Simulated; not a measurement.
# Tl4Pb2Hf2S8, a composed functional: a self-consistent calculation at fixed positions

Program: an electronic-structure code (development build), plane waves with its own PAW datasets. The cell is a known structure type with other elements put in, at an estimated volume, with no exact symmetry. It was generated, and needn't be a real material.

## Input

Lengths are in Å, energies in eV and positions fractional. Keys for the starting density, mixing and convergence are left out.

```yaml
crystal:
  lattice:
    - [0.03321704, 8.43629384, 0.02355092]
    - [7.77290239, -4.18691118, 0.00372981]
    - [2.21695572, -0.00919648, -6.60205882]
  atoms:
    - { symbol: Tl, position: [0.648509, 0.500548, 0.761217] }
    - { symbol: Tl, position: [0.123881, 0.498472, 0.765088] }
    - { symbol: Tl, position: [0.371152, 0.489796, 0.222247] }
    - { symbol: Tl, position: [0.881569, 0.516885, 0.256441] }
    - { symbol: Pb, position: [0.628591, 0.023912, 0.732423] }
    - { symbol: Pb, position: [0.384102, 0.01066, 0.263316] }
    - { symbol: Hf, position: [0.110614, 0.986099, 0.763109] }
    - { symbol: Hf, position: [0.866992, 0.012018, 0.257406] }
    - { symbol: S, position: [0.188221, 0.176506, 0.989566] }
    - { symbol: S, position: [0.008305, 0.793431, 0.522612] }
    - { symbol: S, position: [0.799739, 0.801124, 0.996109] }
    - { symbol: S, position: [0.988702, 0.180692, 0.510308] }
    - { symbol: S, position: [0.464496, 0.233233, 0.529049] }
    - { symbol: S, position: [0.218579, 0.773671, 0.942159] }
    - { symbol: S, position: [0.571536, 0.796617, 0.472829] }
    - { symbol: S, position: [0.781305, 0.213473, 0.033449] }
kpoints:
  mp_grid: { grid: [3, 3, 3], shift: [0.0, 0.0, 0.5] }
magnetization:
  spin_polarized: false
scf:
  occupations: { method: fermi_dirac, width: 0.0121 }
  lower_state_search: "off"
hamiltonian:
  pseudopotentials: { kind: paw }
  xc: { exchange: r2scan, correlation: pbesol }
basis:
  ecutwfc: 500
```

## Result

- Free energy: -108538.3640 eV per cell, -6783.6477 eV per atom (its zero depends on the PAW datasets)
- Energy extrapolated to zero smearing: -108538.3640 eV per cell
- Valence electrons: 180
- k-points at the start of the run: 14
- Spin: not polarised

Electrons near each atom are the smooth valence density's integral over a sphere (radii in Å: Tl 1.40, Pb 1.40, Hf 1.40, S 1.32). The spheres may overlap, only waves up to 11 Å⁻¹ are summed, and the values aren't ionic charges.

| Atom | Electrons |
|---|---|
| Tl 1 | 11.16 |
| Tl 2 | 11.19 |
| Tl 3 | 11.13 |
| Tl 4 | 11.16 |
| Pb 5 | 11.81 |
| Pb 6 | 11.77 |
| Hf 7 | 23.79 |
| Hf 8 | 23.80 |
| S 9 | 5.40 |
| S 10 | 5.36 |
| S 11 | 5.35 |
| S 12 | 5.42 |
| S 13 | 5.29 |
| S 14 | 5.37 |
| S 15 | 5.36 |
| S 16 | 5.41 |

Long-wave Fourier components of the smooth valence density, as its integral over the cell times exp(-iG·r), in electrons:

| h k l | d, Å | Re | Im |
|---|---|---|---|
| 0 1 0 | 7.389 | 38.1 | -1.42 |
| 1 0 0 | 7.356 | 24.9 | 5.10 |
| 1 -1 0 | 7.297 | 18.2 | -1.31 |
| 0 0 1 | 6.606 | 1.61 | 2.42 |
| 0 1 1 | 5.948 | -7.84 | 0.40 |
| 1 -1 -1 | 5.344 | -21.1 | 0.31 |
| 1 0 1 | 5.337 | 22.8 | -0.15 |
| 1 0 -1 | 4.580 | -12.0 | -8.61 |
| 1 -1 1 | 4.547 | 21.7 | -0.82 |
| 0 1 -1 | 4.296 | -0.49 | 0.39 |
| 1 1 0 | 4.271 | 17.3 | 5.91 |
| 1 -2 0 | 4.237 | 9.45 | 2.90 |
| 2 -1 0 | 4.218 | -1.43 | 0.03 |
| 1 1 1 | 4.135 | 18.5 | 3.30 |

This state isn't known to be the ground state.
